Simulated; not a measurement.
# Ga6Ta10, BLYP: a self-consistent calculation at fixed positions

Program: an electronic-structure code (development build), plane waves with its own PAW datasets. The cell is a known structure type with other elements put in, at an estimated volume. It was generated, and needn't be a real material.

## Input

Lengths are in Å, energies in eV and positions fractional. Keys for the starting density, mixing and convergence are left out.

```yaml
crystal:
  lattice:
    - [0.0, 6.685606, 0.0]
    - [6.685606, 0.0, 0.0]
    - [3.342803, 3.342803, -6.090088]
  atoms:
    - { symbol: Ga, position: [0.25, 0.25, 0.5] }
    - { symbol: Ga, position: [0.75, 0.75, 0.5] }
    - { symbol: Ta, position: [0.816, 0.316, 0.7] }
    - { symbol: Ta, position: [0.316, 0.484, 0.7] }
    - { symbol: Ta, position: [0.484, 0.984, 0.7] }
    - { symbol: Ta, position: [0.984, 0.816, 0.7] }
    - { symbol: Ta, position: [0.684, 0.516, 0.3] }
    - { symbol: Ta, position: [0.184, 0.684, 0.3] }
    - { symbol: Ta, position: [0.016, 0.184, 0.3] }
    - { symbol: Ta, position: [0.516, 0.016, 0.3] }
    - { symbol: Ga, position: [0.875, 0.375, 0.0] }
    - { symbol: Ga, position: [0.375, 0.125, 0.0] }
    - { symbol: Ga, position: [0.125, 0.625, 0.0] }
    - { symbol: Ga, position: [0.625, 0.875, 0.0] }
    - { symbol: Ta, position: [0.0, 0.0, 0.0] }
    - { symbol: Ta, position: [0.5, 0.5, 0.0] }
kpoints:
  mp_grid: { grid: [3, 3, 3], shift: [0.0, 0.0, 0.0] }
magnetization:
  spin_polarized: false
scf:
  occupations: { method: fermi_dirac, width: 0.0423 }
  lower_state_search: "off"
hamiltonian:
  pseudopotentials: { kind: paw }
  xc: blyp
basis:
  ecutwfc: 420
```

## Result

- Free energy: -122319.4905 eV per cell, -7644.9682 eV per atom (its zero depends on the PAW datasets)
- Energy extrapolated to zero smearing: -122319.4547 eV per cell
- Valence electrons: 208
- k-points at the start of the run: 6
- Spin: not polarised

Electrons near each atom are the smooth valence density's integral over a sphere (radii in Å: Ga 1.40, Ta 1.40). The spheres may overlap, only waves up to 11 Å⁻¹ are summed, and the values aren't ionic charges.

| Atom | Electrons |
|---|---|
| Ga 1 | 12.48 |
| Ga 2 | 12.48 |
| Ta 3 | 11.18 |
| Ta 4 | 11.18 |
| Ta 5 | 11.18 |
| Ta 6 | 11.18 |
| Ta 7 | 11.18 |
| Ta 8 | 11.18 |
| Ta 9 | 11.18 |
| Ta 10 | 11.18 |
| Ga 11 | 12.85 |
| Ga 12 | 12.85 |
| Ga 13 | 12.85 |
| Ga 14 | 12.85 |
| Ta 15 | 11.36 |
| Ta 16 | 11.36 |

Long-wave Fourier components of the smooth valence density, as its integral over the cell times exp(-iG·r), in electrons:

| h k l | d, Å | Re | Im |
|---|---|---|---|
| 0 0 1 | 6.090 | 18.4 | 0.00 |
| 1 1 1 | 4.727 | -0.24 | 0.00 |
| 1 -1 0 | 4.727 | -0.24 | 0.00 |
| 1 1 0 | 3.734 | -19.0 | 0.00 |
| 1 1 2 | 3.734 | -19.0 | 0.00 |
| 1 -1 1 | 3.734 | -19.0 | 0.00 |
| 1 -1 -1 | 3.734 | -19.0 | 0.00 |
| 0 2 1 | 3.343 | 4.97 | 0.00 |
| 2 0 1 | 3.343 | 4.97 | 0.00 |
| 0 0 2 | 3.045 | 25.7 | 0.00 |
| 0 2 0 | 2.930 | 2.55 | 0.00 |
| 0 2 2 | 2.930 | 2.55 | 0.00 |
| 2 0 0 | 2.930 | 2.55 | 0.00 |
| 2 0 2 | 2.930 | 2.55 | 0.00 |

This state isn't known to be the ground state.
